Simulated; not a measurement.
# Pd5Eu, r2SCAN: a self-consistent calculation at fixed positions

Program: an electronic-structure code (development build), plane waves with its own PAW datasets. The cell is a known structure type with other elements put in, at an estimated volume. It was generated, and needn't be a real material.

## Input

Lengths are in Å, energies in eV and positions fractional. Keys for the starting density, mixing and convergence are left out.

```yaml
crystal:
  lattice:
    - [5.26741, 0.0, 0.0]
    - [-2.633705, 4.561713, 0.0]
    - [0.0, 0.0, 4.321808]
  atoms:
    - { symbol: Pd, position: [0.3333, 0.6667, 0.0] }
    - { symbol: Pd, position: [0.6666, 0.3333, 0.0] }
    - { symbol: Eu, position: [0.0, 0.0, 0.0] }
    - { symbol: Pd, position: [0.5, 0.0, 0.5] }
    - { symbol: Pd, position: [0.5, 0.5, 0.5] }
    - { symbol: Pd, position: [0.0, 0.5, 0.5] }
kpoints:
  mp_grid: { grid: [4, 4, 4], shift: [0.0, 0.0, 0.5] }
magnetization:
  spin_polarized: false
scf:
  occupations: { method: fermi_dirac }
hamiltonian:
  pseudopotentials: { kind: paw }
  xc: r2scan
basis:
  ecutwfc: 500
```

## Result

- Free energy: -43704.3921 eV per cell, -7284.0653 eV per atom (its zero depends on the PAW datasets)
- Energy extrapolated to zero smearing: -43704.2679 eV per cell
- Valence electrons: 107
- k-points at the start of the run: 32 (the crystal's symmetry wasn't imposed)
- Spin: not polarised

Electrons near each atom are the smooth valence density's integral over a sphere (radii in Å: Pd 1.40, Eu 1.40). The spheres may overlap, only waves up to 11 Å⁻¹ are summed, and the values aren't ionic charges.

| Atom | Electrons |
|---|---|
| Pd 1 | 17.51 |
| Pd 2 | 17.51 |
| Eu 3 | 14.64 |
| Pd 4 | 17.53 |
| Pd 5 | 17.52 |
| Pd 6 | 17.52 |

Long-wave Fourier components of the smooth valence density, as the integral over the cell of the density times exp(-iG·r), in electrons:

| h k l | d, Å | Re | Im |
|---|---|---|---|
| 0 1 0 | 4.562 | -16.9 | 0.00 |
| 1 0 0 | 4.562 | -16.9 | 0.00 |
| 1 -1 0 | 4.562 | -16.9 | 0.00 |
| 0 0 1 | 4.322 | -2.01 | 0.00 |
| 0 1 1 | 3.137 | 9.92 | 0.00 |
| 0 1 -1 | 3.137 | 9.92 | 0.00 |
| 1 0 1 | 3.137 | 9.92 | 0.00 |
| 1 0 -1 | 3.137 | 9.91 | 0.00 |
| 1 -1 1 | 3.137 | 9.92 | 0.00 |
| 1 -1 -1 | 3.137 | 9.91 | 0.00 |
| 1 1 0 | 2.634 | 18.6 | 0.01 |
| 1 -2 0 | 2.634 | 18.6 | 0.01 |
| 2 -1 0 | 2.634 | 18.6 | 0.01 |
| 0 2 0 | 2.281 | 24.7 | 0.00 |

This state isn't known to be the ground state. Spin polarisation was switched off, and a magnetic state may lie much lower.
